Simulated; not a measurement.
# Si4Fe4Sm4, PBE +U: a self-consistent calculation at fixed positions

Program: an electronic-structure code (development build), plane waves with its own PAW datasets. The cell is a known structure type with other elements put in, at an estimated volume. It was generated, and needn't be a real material.

## Input

Lengths are in Å, energies in eV and positions fractional. Keys for the starting density, mixing and convergence are left out.

```yaml
crystal:
  lattice:
    - [8.24742938, 0.0, 0.0]
    - [0.0, 4.12371469, 0.0]
    - [0.0, 0.0, 6.59124017]
  atoms:
    - { symbol: Si, position: [0.125, 0.25, 0.175], spin: 0.0 }
    - { symbol: Si, position: [0.625, 0.25, 0.175], spin: 0.0 }
    - { symbol: Si, position: [0.375, 0.75, 0.825], spin: 0.0 }
    - { symbol: Si, position: [0.875, 0.75, 0.825], spin: 0.0 }
    - { symbol: Fe, position: [0.375, 0.25, 0.0], spin: 4.0 }
    - { symbol: Fe, position: [0.875, 0.25, 0.0], spin: 4.0 }
    - { symbol: Fe, position: [0.125, 0.75, 0.0], spin: 4.0 }
    - { symbol: Fe, position: [0.625, 0.75, 0.0], spin: 4.0 }
    - { symbol: Sm, position: [0.125, 0.25, 0.679], spin: 5.0 }
    - { symbol: Sm, position: [0.625, 0.25, 0.679], spin: 5.0 }
    - { symbol: Sm, position: [0.375, 0.75, 0.321], spin: 5.0 }
    - { symbol: Sm, position: [0.875, 0.75, 0.321], spin: 5.0 }
kpoints:
  mp_grid: { grid: [3, 5, 3], shift: [0.0, 0.5, 0.5] }
magnetization:
  spin_polarized: true
scf:
  occupations: { method: fermi_dirac, width: 0.0216 }
hamiltonian:
  pseudopotentials: { kind: paw }
  xc: pbe
  hubbard:
    projectors: all-electron-ortho-atomic
    sites: [{ species: Sm, l: f, u: 5.78, j: 0.74 }]
basis:
  ecutwfc: 420
```

## Result

- Free energy: -53445.7885 eV per cell, -4453.8157 eV per atom (its zero depends on the PAW datasets)
- Energy extrapolated to zero smearing: -53445.7766 eV per cell
- Valence electrons: 144
- k-points at the start of the run: 12
- Spin: collinear
- Total spin moment of the cell: about 22.1 μB

Electrons near each atom are the smooth valence density's integral over a sphere (radii in Å: Si 1.40, Fe 1.40, Sm 1.40). The spheres may overlap, only waves up to 11 Å⁻¹ are summed, and the values aren't ionic charges. The spin moments are the program's own, from other spheres that don't overlap.

| Atom | Electrons | Spin moment, μB |
|---|---|---|
| Si 1 | 3.69 | -0.01 |
| Si 2 | 3.69 | -0.01 |
| Si 3 | 3.69 | -0.01 |
| Si 4 | 3.69 | -0.01 |
| Fe 5 | 16.07 | -0.08 |
| Fe 6 | 16.07 | -0.08 |
| Fe 7 | 16.07 | -0.08 |
| Fe 8 | 16.07 | -0.08 |
| Sm 9 | 13.72 | 5.28 |
| Sm 10 | 13.72 | 5.28 |
| Sm 11 | 13.72 | 5.28 |
| Sm 12 | 13.72 | 5.28 |

Long-wave Fourier components of the smooth valence density, as its integral over the cell times exp(-iG·r), in electrons:

| h k l | d, Å | Re | Im |
|---|---|---|---|
| 0 0 1 | 6.591 | 41.6 | 0.00 |
| 0 1 1 | 3.496 | 29.9 | 0.00 |
| 0 1 -1 | 3.496 | -29.9 | 0.00 |
| 2 0 1 | 3.496 | 29.9 | 0.00 |
| 2 0 -1 | 3.496 | -29.9 | 0.00 |
| 0 0 2 | 3.296 | 21.0 | 0.00 |
| 2 1 0 | 2.916 | 7.60 | 0.00 |
| 2 -1 0 | 2.916 | -7.60 | 0.00 |
| 2 1 1 | 2.667 | 54.5 | 0.00 |
| 2 1 -1 | 2.667 | 54.5 | 0.00 |
| 2 -1 1 | 2.667 | -54.5 | 0.00 |
| 2 -1 -1 | 2.667 | -54.5 | 0.00 |
| 0 1 2 | 2.575 | -24.6 | 0.00 |
| 0 1 -2 | 2.575 | 24.6 | 0.00 |

This state isn't known to be the ground state. An open f shell has many self-consistent states, and a run often ends in a higher one.
